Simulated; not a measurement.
# K2NaF6Mo, r2SCAN: a self-consistent calculation at fixed positions

Program: an electronic-structure code (development build), plane waves with its own PAW datasets. The cell is a slab in vacuum. It was generated, and needn't be a real material.

## Input

Lengths are in Å, energies in eV and positions fractional. Keys for the starting density, mixing and convergence are left out.

```yaml
crystal:
  lattice:
    - [5.911268, 0.0, 0.0]
    - [2.955805, 5.119443, 0.0]
    - [0.0, 0.0, 12.809736]
  atoms:
    - { symbol: K, position: [0.384432, 0.375907, 0.141456] }
    - { symbol: K, position: [0.031055, 0.035969, 0.335363] }
    - { symbol: Na, position: [0.704231, 0.686459, 0.237522] }
    - { symbol: F, position: [0.871753, 0.361923, 0.144916] }
    - { symbol: F, position: [0.319877, 0.920034, 0.141302] }
    - { symbol: F, position: [0.534377, 0.070076, 0.331843] }
    - { symbol: F, position: [0.065719, 0.531959, 0.323217] }
    - { symbol: F, position: [0.514944, 0.504014, 0.343146] }
    - { symbol: F, position: [0.852304, 0.902247, 0.146292] }
    - { symbol: Mo, position: [0.042877, 0.035113, 0.062999] }
kpoints:
  mp_grid: { grid: [4, 4, 1], shift: [0.0, 0.0, 0.0] }
magnetization:
  spin_polarized: false
scf:
  occupations: { method: fermi_dirac }
  lower_state_search: "off"
hamiltonian:
  pseudopotentials: { kind: paw }
  xc: r2scan
basis:
  ecutwfc: 500
```

## Result

- Free energy: -14398.6469 eV per cell, -1439.8647 eV per atom (its zero depends on the PAW datasets)
- Energy extrapolated to zero smearing: -14398.3939 eV per cell
- Valence electrons: 83
- k-points at the start of the run: 10
- Spin: not polarised

Electrons near each atom are the smooth valence density's integral over a sphere (radii in Å: K 1.40, Na 1.40, F 0.96, Mo 1.40). The spheres may overlap, only waves up to 11 Å⁻¹ are summed, and the values aren't ionic charges.

| Atom | Electrons |
|---|---|
| K 1 | 7.81 |
| K 2 | 7.79 |
| Na 3 | 8.60 |
| F 4 | 6.74 |
| F 5 | 6.84 |
| F 6 | 6.59 |
| F 7 | 6.62 |
| F 8 | 6.58 |
| F 9 | 6.73 |
| Mo 10 | 13.19 |

Long-wave Fourier components of the smooth valence density, as the integral over the cell of the density times exp(-iG·r), in electrons:

| h k l | d, Å | Re | Im |
|---|---|---|---|
| 0 0 1 | 12.810 | 16.0 | -62.5 |
| 0 0 2 | 6.405 | -20.2 | -12.2 |
| 0 1 0 | 5.119 | 9.06 | -1.06 |
| 1 1 0 | 5.119 | 7.49 | -5.38 |
| 1 0 0 | 5.119 | 8.71 | 2.12 |
| 0 1 1 | 4.754 | 12.2 | -3.94 |
| 0 1 -1 | 4.754 | 9.19 | 0.16 |
| 1 1 1 | 4.754 | 4.93 | -7.05 |
| 1 1 -1 | 4.754 | 9.92 | -6.39 |
| 1 0 1 | 4.754 | 14.7 | -4.09 |
| 1 0 -1 | 4.754 | 5.89 | 0.74 |
| 0 0 3 | 4.270 | 4.39 | -12.6 |
| 0 1 2 | 3.999 | 8.57 | -14.9 |
| 0 1 -2 | 3.999 | 9.80 | 2.19 |

This state isn't known to be the ground state.
